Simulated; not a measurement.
# Cu2Sc2S4, r2SCAN: a self-consistent calculation at fixed positions

Program: an electronic-structure code (development build), plane waves with its own PAW datasets. The cell is a known structure type with other elements put in, at an estimated volume. It was generated, and needn't be a real material.

## Input

Lengths are in Å, energies in eV and positions fractional. Keys for the starting density, mixing and convergence are left out.

```yaml
crystal:
  lattice:
    - [3.76620081, 0.0, 0.0]
    - [-1.88310041, 3.26162909, 0.0]
    - [0.0, 0.0, 13.31793791]
  atoms:
    - { symbol: Cu, position: [0.3333, 0.6667, 0.25] }
    - { symbol: Cu, position: [0.6666, 0.3333, 0.75] }
    - { symbol: Sc, position: [0.0, 0.0, 0.0] }
    - { symbol: Sc, position: [0.0, 0.0, 0.5] }
    - { symbol: S, position: [0.3333, 0.6667, 0.08969] }
    - { symbol: S, position: [0.6666, 0.3333, 0.58969] }
    - { symbol: S, position: [0.3333, 0.6667, 0.41031] }
    - { symbol: S, position: [0.6667, 0.3334, 0.91031] }
kpoints:
  mp_grid: { grid: [6, 6, 2], shift: [0.0, 0.0, 0.5] }
magnetization:
  spin_polarized: false
scf:
  occupations: { method: fermi_dirac, width: 0.0724 }
  lower_state_search: "off"
hamiltonian:
  pseudopotentials: { kind: paw }
  xc: r2scan
basis:
  ecutwfc: 500
```

## Result

- Free energy: -21177.4250 eV per cell, -2647.1781 eV per atom (its zero depends on the PAW datasets)
- Energy extrapolated to zero smearing: -21177.4250 eV per cell
- Valence electrons: 84
- k-points at the start of the run: 36
- Spin: not polarised

Electrons near each atom are the smooth valence density's integral over a sphere (radii in Å: Cu 1.40, Sc 1.40, S 1.32). The spheres may overlap, only waves up to 11 Å⁻¹ are summed, and the values aren't ionic charges.

| Atom | Electrons |
|---|---|
| Cu 1 | 18.65 |
| Cu 2 | 18.65 |
| Sc 3 | 9.77 |
| Sc 4 | 9.77 |
| S 5 | 5.64 |
| S 6 | 5.64 |
| S 7 | 5.64 |
| S 8 | 5.64 |

Long-wave Fourier components of the smooth valence density, as the integral over the cell of the density times exp(-iG·r), in electrons:

| h k l | d, Å | Re | Im |
|---|---|---|---|
| 0 0 2 | 6.659 | -7.89 | 0.00 |
| 0 0 4 | 3.329 | 36.1 | 0.00 |
| 0 1 0 | 3.262 | -7.83 | 0.00 |
| 1 -1 0 | 3.262 | -7.85 | -0.01 |
| 1 0 0 | 3.262 | -7.84 | -0.01 |
| 0 1 1 | 3.168 | 31.2 | 0.00 |
| 0 1 -1 | 3.168 | -31.2 | 0.00 |
| 1 -1 1 | 3.168 | 31.2 | 0.01 |
| 1 -1 -1 | 3.168 | -31.2 | -0.01 |
| 1 0 1 | 3.168 | -31.2 | -0.01 |
| 1 0 -1 | 3.168 | 31.2 | 0.01 |
| 0 1 2 | 2.929 | 24.5 | 0.00 |
| 0 1 -2 | 2.929 | 24.5 | 0.00 |
| 1 -1 2 | 2.929 | 24.5 | 0.00 |

This state isn't known to be the ground state.
